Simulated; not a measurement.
# Pt3Ca3Pb3, PBE: a self-consistent calculation at fixed positions

Program: an electronic-structure code (development build), plane waves with its own PAW datasets. The cell is a known structure type with other elements put in, then strained and with its atoms displaced. It was generated, and needn't be a real material.

## Input

Lengths are in Å, energies in eV and positions fractional. Keys for the starting density, mixing and convergence are left out.

```yaml
crystal:
  lattice:
    - [7.741752, -0.006714, -0.00618]
    - [-3.87669, 6.733279, 0.012116]
    - [-0.003059, 0.005159, 3.837859]
  atoms:
    - { symbol: Pt, position: [0.33214, 0.684228, 0.043323] }
    - { symbol: Pt, position: [0.632556, 0.343094, 0.012631] }
    - { symbol: Ca, position: [0.63073, 0.98707, 0.532482] }
    - { symbol: Ca, position: [0.38956, 0.406664, 0.491924] }
    - { symbol: Ca, position: [0.002942, 0.629549, 0.476436] }
    - { symbol: Pb, position: [0.269824, 0.013182, 0.006161] }
    - { symbol: Pb, position: [0.746141, 0.765199, 0.023366] }
    - { symbol: Pb, position: [0.992598, 0.277861, 0.969852] }
    - { symbol: Pt, position: [0.00704, 0.978158, 0.480108] }
kpoints:
  mp_grid: { grid: [3, 3, 5], shift: [0.0, 0.0, 0.0] }
magnetization:
  spin_polarized: false
scf:
  occupations: { method: fermi_dirac }
  lower_state_search: "off"
hamiltonian:
  pseudopotentials: { kind: paw }
  xc: pbe
basis:
  ecutwfc: 420
```

## Result

- Free energy: -78743.6117 eV per cell, -8749.2902 eV per atom (its zero depends on the PAW datasets)
- Energy extrapolated to zero smearing: -78743.5664 eV per cell
- Valence electrons: 126
- k-points at the start of the run: 23
- Spin: not polarised

Electrons near each atom are the smooth valence density's integral over a sphere (radii in Å: Pt 1.40, Ca 1.40, Pb 1.40). The spheres may overlap, only waves up to 11 Å⁻¹ are summed, and the values aren't ionic charges.

| Atom | Electrons |
|---|---|
| Pt 1 | 16.98 |
| Pt 2 | 16.96 |
| Ca 3 | 8.59 |
| Ca 4 | 8.57 |
| Ca 5 | 8.61 |
| Pb 6 | 12.26 |
| Pb 7 | 12.30 |
| Pb 8 | 12.11 |
| Pt 9 | 17.24 |

Long-wave Fourier components of the smooth valence density, as its integral over the cell times exp(-iG·r), in electrons:

| h k l | d, Å | Re | Im |
|---|---|---|---|
| 0 1 0 | 6.730 | 7.17 | 4.87 |
| 1 -1 0 | 6.716 | 8.31 | -2.97 |
| 1 0 0 | 6.706 | 3.67 | -1.53 |
| 1 -2 0 | 3.885 | 21.7 | -3.29 |
| 1 1 0 | 3.879 | 19.4 | 0.27 |
| 2 -1 0 | 3.871 | 14.0 | 8.47 |
| 0 0 1 | 3.838 | 20.5 | -6.21 |
| 0 2 0 | 3.365 | -1.06 | 9.17 |
| 2 -2 0 | 3.358 | -6.15 | -9.56 |
| 2 0 0 | 3.353 | 3.34 | -0.60 |
| 0 1 1 | 3.338 | -6.57 | -1.32 |
| 1 -1 -1 | 3.336 | -11.7 | 0.74 |
| 1 0 -1 | 3.331 | -13.5 | -1.53 |
| 1 0 1 | 3.331 | -18.4 | 0.18 |

This state isn't known to be the ground state.
